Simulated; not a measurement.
# Ba2H2I2, HSE06: a self-consistent calculation at fixed positions

Program: an electronic-structure code (development build), plane waves with its own PAW datasets. The cell is strained, with displaced atoms. It was generated, and needn't be a real material.

## Input

Lengths are in Å, energies in eV and positions fractional. Keys for the starting density, mixing and convergence are left out.

```yaml
crystal:
  lattice:
    - [4.816133, -0.086658, -0.112073]
    - [-0.086658, 4.869709, 0.025666]
    - [-0.182618, 0.041822, 8.072964]
  atoms:
    - { symbol: Ba, position: [0.000257, 0.498528, 0.191653] }
    - { symbol: Ba, position: [0.52831, 0.997009, 0.806981] }
    - { symbol: H, position: [0.014276, 0.000406, 0.005611] }
    - { symbol: H, position: [0.487572, 0.502261, 0.999698] }
    - { symbol: I, position: [0.0155, 0.486293, 0.674816] }
    - { symbol: I, position: [0.480235, 0.994713, 0.324068] }
kpoints:
  mp_grid: { grid: [2, 2, 1], shift: [0, 0, 0] }
magnetization:
  spin_polarized: false
scf:
  occupations: { method: fermi_dirac, width: 0.0117 }
hamiltonian:
  pseudopotentials: { kind: paw }
  xc: hse06
basis:
  ecutwfc: 420
```

## Result

The hybrid ran on the mesh above. Its free energy and density were then corrected to a 4×4×3 mesh, by adding the change that a PBE run showed between the two meshes.

- Free energy: -26983.4239 eV per cell, -4497.2373 eV per atom (its zero depends on the PAW datasets)
- Valence electrons: 56
- k-points at the start of the run: 4
- Spin: not polarised

Electrons near each atom are the smooth valence density's integral over a sphere (radii in Å: Ba 1.40, H 0.66, I 1.40). The spheres may overlap, only waves up to 11 Å⁻¹ are summed, and the values aren't ionic charges.

| Atom | Electrons |
|---|---|
| Ba 1 | 7.30 |
| Ba 2 | 7.29 |
| H 3 | 0.61 |
| H 4 | 0.61 |
| I 5 | 15.15 |
| I 6 | 15.15 |

Long-wave Fourier components of the smooth valence density, as its integral over the cell times exp(-iG·r), in electrons:

| h k l | d, Å | Re | Im |
|---|---|---|---|
| 0 0 1 | 8.066 | -6.20 | -0.07 |
| 0 1 0 | 4.867 | 0.04 | -0.66 |
| 1 0 0 | 4.810 | 0.14 | -2.12 |
| 1 0 -1 | 4.217 | 1.21 | -11.2 |
| 0 1 1 | 4.184 | 1.24 | -12.4 |
| 0 1 -1 | 4.150 | -1.21 | 13.1 |
| 1 0 1 | 4.051 | -1.21 | 14.0 |
| 0 0 2 | 4.033 | -20.6 | -0.23 |
| 1 -1 0 | 3.483 | -29.3 | 1.94 |
| 1 1 0 | 3.362 | -28.4 | -1.03 |
| 1 -1 -1 | 3.245 | 12.0 | -0.35 |
| 1 0 -2 | 3.162 | 0.31 | 22.7 |
| 1 -1 1 | 3.153 | 5.36 | 0.01 |
| 1 1 -1 | 3.132 | 10.7 | 0.94 |

This state isn't known to be the ground state.
